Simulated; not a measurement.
# La2Se6Yb2, PBE: a self-consistent calculation at fixed positions

Program: an electronic-structure code (development build), plane waves with its own PAW datasets. The cell is strained, with displaced atoms. It was generated, and needn't be a real material.

## Input

Lengths are in Å, energies in eV and positions fractional. Keys for the starting density, mixing and convergence are left out.

```yaml
crystal:
  lattice:
    - [4.1462, 0.018306, 0.049966]
    - [2.043593, -6.636872, 0.126463]
    - [-0.122184, 0.153948, -9.958664]
  atoms:
    - { symbol: La, position: [0.749843, 0.507224, 0.752956] }
    - { symbol: La, position: [0.2479, 0.49334, 0.250411] }
    - { symbol: Se, position: [0.075958, 0.831799, 0.748005] }
    - { symbol: Se, position: [0.924143, 0.169217, 0.253915] }
    - { symbol: Yb, position: [0.006525, 0.999889, 0.001784] }
    - { symbol: Yb, position: [0.02058, 0.996499, 0.499726] }
    - { symbol: Se, position: [0.352991, 0.28442, 0.946278] }
    - { symbol: Se, position: [0.656136, 0.713806, 0.436709] }
    - { symbol: Se, position: [0.638069, 0.70677, 0.057006] }
    - { symbol: Se, position: [0.342691, 0.291116, 0.560861] }
kpoints:
  mp_grid: { grid: [5, 3, 2], shift: [0.5, 0.5, 0.5] }
magnetization:
  spin_polarized: false
scf:
  occupations: { method: fermi_dirac }
  lower_state_search: "off"
hamiltonian:
  pseudopotentials: { kind: paw }
  xc: pbe
basis:
  ecutwfc: 420
```

## Result

- Free energy: -72922.5744 eV per cell, -7292.2574 eV per atom (its zero depends on the PAW datasets)
- Energy extrapolated to zero smearing: -72922.3650 eV per cell
- Valence electrons: 166
- k-points at the start of the run: 15
- Spin: not polarised

Electrons near each atom are the smooth valence density's integral over a sphere (radii in Å: La 1.40, Se 1.40, Yb 1.40). The spheres may overlap, only waves up to 11 Å⁻¹ are summed, and the values aren't ionic charges.

| Atom | Electrons |
|---|---|
| La 1 | 8.13 |
| La 2 | 8.14 |
| Se 3 | 15.16 |
| Se 4 | 15.16 |
| Yb 5 | 22.00 |
| Yb 6 | 22.01 |
| Se 7 | 15.04 |
| Se 8 | 15.06 |
| Se 9 | 15.04 |
| Se 10 | 15.04 |

Long-wave Fourier components of the smooth valence density, as its integral over the cell times exp(-iG·r), in electrons:

| h k l | d, Å | Re | Im |
|---|---|---|---|
| 0 0 1 | 9.953 | 0.05 | -0.81 |
| 0 1 0 | 6.643 | 26.6 | 0.39 |
| 0 1 -1 | 5.606 | 5.15 | -0.61 |
| 0 1 1 | 5.448 | -6.10 | -0.55 |
| 0 0 2 | 4.976 | 39.4 | 0.11 |
| 0 1 -2 | 4.043 | 28.7 | -0.51 |
| 1 0 0 | 3.968 | 30.0 | -3.72 |
| 1 1 0 | 3.946 | 25.3 | -3.51 |
| 0 1 2 | 3.925 | 26.7 | 0.07 |
| 1 1 -1 | 3.710 | 17.6 | 0.40 |
| 1 0 -1 | 3.704 | -17.1 | 1.14 |
| 1 0 1 | 3.668 | 12.9 | 1.42 |
| 1 1 1 | 3.628 | -15.5 | 0.08 |
| 0 2 0 | 3.322 | -9.28 | 0.33 |

This state isn't known to be the ground state.
